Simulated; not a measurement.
# Ga20S20, r2SCAN: a self-consistent calculation at fixed positions

Program: an electronic-structure code (development build), plane waves with its own PAW datasets. The cell is a slab in vacuum. It was generated, and needn't be a real material.

## Input

Lengths are in Å, energies in eV and positions fractional. Keys for the starting density, mixing and convergence are left out.

```yaml
crystal:
  lattice:
    - [16.28415, 0.0, 0.0]
    - [0.000966, 3.499862, 0.0]
    - [0.0, 0.0, 21.835303]
  atoms:
    - { symbol: Ga, position: [0.115937, 0.109605, 0.096531] }
    - { symbol: Ga, position: [0.044714, 0.518166, 0.226093] }
    - { symbol: Ga, position: [0.985534, 0.120393, 0.358444] }
    - { symbol: Ga, position: [0.901414, 0.615184, 0.494647] }
    - { symbol: Ga, position: [0.848688, 0.050011, 0.606904] }
    - { symbol: Ga, position: [0.648447, 0.126422, 0.065253] }
    - { symbol: Ga, position: [0.577871, 0.730332, 0.186631] }
    - { symbol: Ga, position: [0.489134, 0.098145, 0.318572] }
    - { symbol: Ga, position: [0.419115, 0.631419, 0.454093] }
    - { symbol: Ga, position: [0.357509, 0.094865, 0.571022] }
    - { symbol: Ga, position: [0.328419, 0.629288, 0.021016] }
    - { symbol: Ga, position: [0.248869, 0.119178, 0.143541] }
    - { symbol: Ga, position: [0.18297, 0.549496, 0.277104] }
    - { symbol: Ga, position: [0.119642, 0.148535, 0.398805] }
    - { symbol: Ga, position: [0.037181, 0.667765, 0.53339] }
    - { symbol: Ga, position: [0.761051, 0.114477, 0.094819] }
    - { symbol: Ga, position: [0.70365, 0.606554, 0.223737] }
    - { symbol: Ga, position: [0.624732, 0.182618, 0.366414] }
    - { symbol: Ga, position: [0.570792, 0.621621, 0.482382] }
    - { symbol: Ga, position: [0.494964, 0.179458, 0.60729] }
    - { symbol: S, position: [0.558615, 0.625703, 0.077811] }
    - { symbol: S, position: [0.488949, 0.167579, 0.213479] }
    - { symbol: S, position: [0.422842, 0.613274, 0.346361] }
    - { symbol: S, position: [0.346784, 0.063527, 0.461542] }
    - { symbol: S, position: [0.286343, 0.564249, 0.600566] }
    - { symbol: S, position: [0.071178, 0.631898, 0.045845] }
    - { symbol: S, position: [0.010133, 0.143336, 0.171791] }
    - { symbol: S, position: [0.941625, 0.568638, 0.295514] }
    - { symbol: S, position: [0.874766, 0.172979, 0.435104] }
    - { symbol: S, position: [0.823486, 0.61399, 0.558318] }
    - { symbol: S, position: [0.898464, 0.073856, 0.030003] }
    - { symbol: S, position: [0.807634, 0.714057, 0.160195] }
    - { symbol: S, position: [0.741524, 0.14782, 0.298006] }
    - { symbol: S, position: [0.665815, 0.581913, 0.407261] }
    - { symbol: S, position: [0.60237, 0.167372, 0.542238] }
    - { symbol: S, position: [0.327223, 0.528232, 0.118715] }
    - { symbol: S, position: [0.296623, 0.065162, 0.232847] }
    - { symbol: S, position: [0.19544, 0.61732, 0.380643] }
    - { symbol: S, position: [0.128181, 0.10152, 0.509428] }
    - { symbol: S, position: [0.05239, 0.598213, 0.629421] }
kpoints:
  mp_grid: { grid: [2, 5, 1], shift: [0.0, 0.5, 0.0] }
magnetization:
  spin_polarized: false
scf:
  occupations: { method: fermi_dirac }
  lower_state_search: "off"
hamiltonian:
  pseudopotentials: { kind: paw }
  xc: r2scan
basis:
  ecutwfc: 500
```

## Result

- Free energy: -93923.4987 eV per cell, -2348.0875 eV per atom (its zero depends on the PAW datasets)
- Energy extrapolated to zero smearing: -93923.2932 eV per cell
- Valence electrons: 380
- k-points at the start of the run: 6
- Spin: not polarised

Electrons near each atom are the smooth valence density's integral over a sphere (radii in Å: Ga 1.40, S 1.32). The spheres may overlap, only waves up to 11 Å⁻¹ are summed, and the values aren't ionic charges.

| Atom | Electrons |
|---|---|
| Ga 1 | 12.47 |
| Ga 2 | 12.79 |
| Ga 3 | 12.23 |
| Ga 4 | 13.16 |
| Ga 5 | 12.47 |
| Ga 6 | 12.56 |
| Ga 7 | 12.32 |
| Ga 8 | 12.62 |
| Ga 9 | 12.74 |
| Ga 10 | 12.44 |
| Ga 11 | 11.83 |
| Ga 12 | 12.80 |
| Ga 13 | 11.93 |
| Ga 14 | 12.53 |
| Ga 15 | 12.55 |
| Ga 16 | 12.58 |
| Ga 17 | 12.28 |
| Ga 18 | 13.00 |
| Ga 19 | 12.48 |
| Ga 20 | 11.90 |
| S 21 | 5.38 |
| S 22 | 5.44 |
| S 23 | 5.65 |
| S 24 | 5.72 |
| S 25 | 5.41 |
| S 26 | 5.40 |
| S 27 | 5.78 |
| S 28 | 5.45 |
| S 29 | 5.54 |
| S 30 | 6.17 |
| S 31 | 4.86 |
| S 32 | 5.45 |
| S 33 | 5.31 |
| S 34 | 6.00 |
| S 35 | 5.56 |
| S 36 | 5.75 |
| S 37 | 5.35 |
| S 38 | 5.60 |
| S 39 | 5.38 |
| S 40 | 5.13 |

Long-wave Fourier components of the smooth valence density, as its integral over the cell times exp(-iG·r), in electrons:

| h k l | d, Å | Re | Im |
|---|---|---|---|
| 0 0 1 | 21.835 | -78.3 | -148 |
| 1 0 0 | 16.284 | -5.10 | -4.29 |
| 1 0 1 | 13.054 | 0.91 | 2.16 |
| 1 0 -1 | 13.054 | 1.23 | -1.54 |
| 0 0 2 | 10.918 | 47.5 | -61.2 |
| 1 0 2 | 9.068 | 1.20 | -2.38 |
| 1 0 -2 | 9.068 | -5.93 | -0.95 |
| 2 0 0 | 8.142 | 23.6 | -22.7 |
| 2 0 1 | 7.629 | -101 | -19.5 |
| 2 0 -1 | 7.629 | -2.57 | -23.4 |
| 0 0 3 | 7.278 | -18.9 | -4.20 |
| 1 0 3 | 6.645 | 0.71 | -3.22 |
| 1 0 -3 | 6.645 | -4.68 | -7.12 |
| 2 0 2 | 6.527 | 17.3 | 55.4 |

This state isn't known to be the ground state.
